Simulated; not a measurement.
# Sr2ZnN2, r2SCAN: a self-consistent calculation at fixed positions

Program: an electronic-structure code (development build), plane waves with its own PAW datasets. The cell is strained, with displaced atoms. It was generated, and needn't be a real material.

## Input

Lengths are in Å, energies in eV and positions fractional. Keys for the starting density, mixing and convergence are left out.

```yaml
crystal:
  lattice:
    - [0.155816, 3.918976, 0.035754]
    - [3.952759, 0.155816, -0.095989]
    - [2.215253, 1.97744, -6.347713]
  atoms:
    - { symbol: Sr, position: [0.346489, 0.340407, 0.317553] }
    - { symbol: Sr, position: [0.658162, 0.656352, 0.687825] }
    - { symbol: Zn, position: [4.2e-05, 0.004611, 0.997531] }
    - { symbol: "N", position: [0.150193, 0.162528, 0.711809] }
    - { symbol: "N", position: [0.858157, 0.851752, 0.295949] }
kpoints:
  mp_grid: { grid: [5, 5, 3], shift: [0.0, 0.5, 0.5] }
magnetization:
  spin_polarized: false
scf:
  occupations: { method: fermi_dirac }
  lower_state_search: "off"
hamiltonian:
  pseudopotentials: { kind: paw }
  xc: r2scan
basis:
  ecutwfc: 500
```

## Result

- Free energy: -11208.9619 eV per cell, -2241.7924 eV per atom (its zero depends on the PAW datasets)
- Energy extrapolated to zero smearing: -11208.9617 eV per cell
- Valence electrons: 42
- k-points at the start of the run: 38
- Spin: not polarised

Electrons near each atom are the smooth valence density's integral over a sphere (radii in Å: Sr 1.40, Zn 1.40, N 1.02). The spheres may overlap, only waves up to 11 Å⁻¹ are summed, and the values aren't ionic charges.

| Atom | Electrons |
|---|---|
| Sr 1 | 8.09 |
| Sr 2 | 8.10 |
| Zn 3 | 11.97 |
| N 4 | 4.81 |
| N 5 | 4.75 |

Long-wave Fourier components of the smooth valence density, as the integral over the cell of the density times exp(-iG·r), in electrons:

| h k l | d, Å | Re | Im |
|---|---|---|---|
| 0 0 1 | 6.311 | 1.89 | 0.33 |
| 0 1 1 | 3.816 | 8.38 | -0.47 |
| 1 0 0 | 3.757 | 7.93 | -0.04 |
| 1 0 1 | 3.712 | 8.10 | 0.08 |
| 0 1 0 | 3.707 | 7.64 | -0.54 |
| 0 0 2 | 3.155 | -4.82 | 0.83 |
| 0 1 2 | 2.951 | 11.1 | 0.39 |
| 1 0 -1 | 2.895 | 10.7 | -0.10 |
| 1 1 1 | 2.893 | 23.9 | -0.95 |
| 1 0 2 | 2.833 | 10.6 | 0.30 |
| 0 1 -1 | 2.805 | 10.3 | -0.01 |
| 1 -1 0 | 2.670 | 22.0 | 0.15 |
| 1 1 2 | 2.651 | 3.29 | 0.30 |
| 1 1 0 | 2.608 | 2.69 | -0.08 |

This state isn't known to be the ground state.
